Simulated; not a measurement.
# Ge2O8Os4, r2SCAN: a self-consistent calculation at fixed positions

Program: an electronic-structure code (development build), plane waves with its own PAW datasets. The cell is a slab in vacuum. It was generated, and needn't be a real material.

## Input

Lengths are in Å, energies in eV and positions fractional. Keys for the starting density, mixing and convergence are left out.

```yaml
crystal:
  lattice:
    - [6.200375, 0.0, 0.0]
    - [0.025973, 8.862102, 0.0]
    - [0.0, 0.0, 18.86234803]
  atoms:
    - { symbol: Ge, position: [0.374007, 0.376483, 0.53939781] }
    - { symbol: Ge, position: [0.864659, 0.621554, 0.54169973] }
    - { symbol: O, position: [0.148053, 0.741261, 0.54933814] }
    - { symbol: O, position: [0.357407, 0.511192, 0.47051441] }
    - { symbol: O, position: [0.638137, 0.750538, 0.54001912] }
    - { symbol: O, position: [0.852905, 0.009161, 0.4602221] }
    - { symbol: O, position: [0.379107, 0.00421, 0.46800276] }
    - { symbol: O, position: [0.120618, 0.242328, 0.53922969] }
    - { symbol: O, position: [0.88121, 0.496726, 0.46135563] }
    - { symbol: O, position: [0.643064, 0.26288, 0.54208489] }
    - { symbol: Os, position: [0.610187, 0.985361, 0.53870847] }
    - { symbol: Os, position: [0.885492, 0.242727, 0.46035536] }
    - { symbol: Os, position: [0.127614, 0.009524, 0.54936681] }
    - { symbol: Os, position: [0.362437, 0.73892, 0.45063319] }
kpoints:
  mp_grid: { grid: [3, 2, 1], shift: [0.0, 0.5, 0.0] }
magnetization:
  spin_polarized: false
scf:
  occupations: { method: fermi_dirac }
  lower_state_search: "off"
hamiltonian:
  pseudopotentials: { kind: paw }
  xc: r2scan
efield:
  axis: 3
  dipole_correction: true
basis:
  ecutwfc: 500
```

## Result

- Free energy: -58716.4461 eV per cell, -4194.0319 eV per atom (its zero depends on the PAW datasets)
- Energy extrapolated to zero smearing: -58716.1561 eV per cell
- Valence electrons: 140
- k-points at the start of the run: 3
- Spin: not polarised

Electrons near each atom are the smooth valence density's integral over a sphere (radii in Å: Ge 1.40, O 0.95, Os 1.40). The spheres may overlap, only waves up to 11 Å⁻¹ are summed, and the values aren't ionic charges.

| Atom | Electrons |
|---|---|
| Ge 1 | 13.40 |
| Ge 2 | 13.32 |
| O 3 | 5.48 |
| O 4 | 5.67 |
| O 5 | 5.64 |
| O 6 | 5.52 |
| O 7 | 5.56 |
| O 8 | 5.64 |
| O 9 | 5.54 |
| O 10 | 5.54 |
| Os 11 | 14.58 |
| Os 12 | 14.46 |
| Os 13 | 14.36 |
| Os 14 | 14.26 |

Long-wave Fourier components of the smooth valence density, as its integral over the cell times exp(-iG·r), in electrons:

| h k l | d, Å | Re | Im |
|---|---|---|---|
| 0 0 1 | 18.862 | -133 | 8.03 |
| 0 0 2 | 9.431 | 115 | -14.8 |
| 0 1 0 | 8.862 | 9.60 | 0.21 |
| 0 1 1 | 8.021 | -8.52 | 3.20 |
| 0 1 -1 | 8.021 | -9.23 | -2.93 |
| 0 1 2 | 6.458 | 6.36 | -6.50 |
| 0 1 -2 | 6.458 | 7.47 | 4.38 |
| 0 0 3 | 6.287 | -88.0 | 19.6 |
| 1 0 0 | 6.200 | 0.12 | -1.67 |
| 1 0 1 | 5.890 | 0.36 | 1.59 |
| 1 0 -1 | 5.890 | -0.23 | 1.04 |
| 1 0 2 | 5.181 | -1.05 | -0.71 |
| 1 0 -2 | 5.181 | -0.07 | -0.02 |
| 0 1 3 | 5.128 | -3.70 | 8.96 |

This state isn't known to be the ground state.
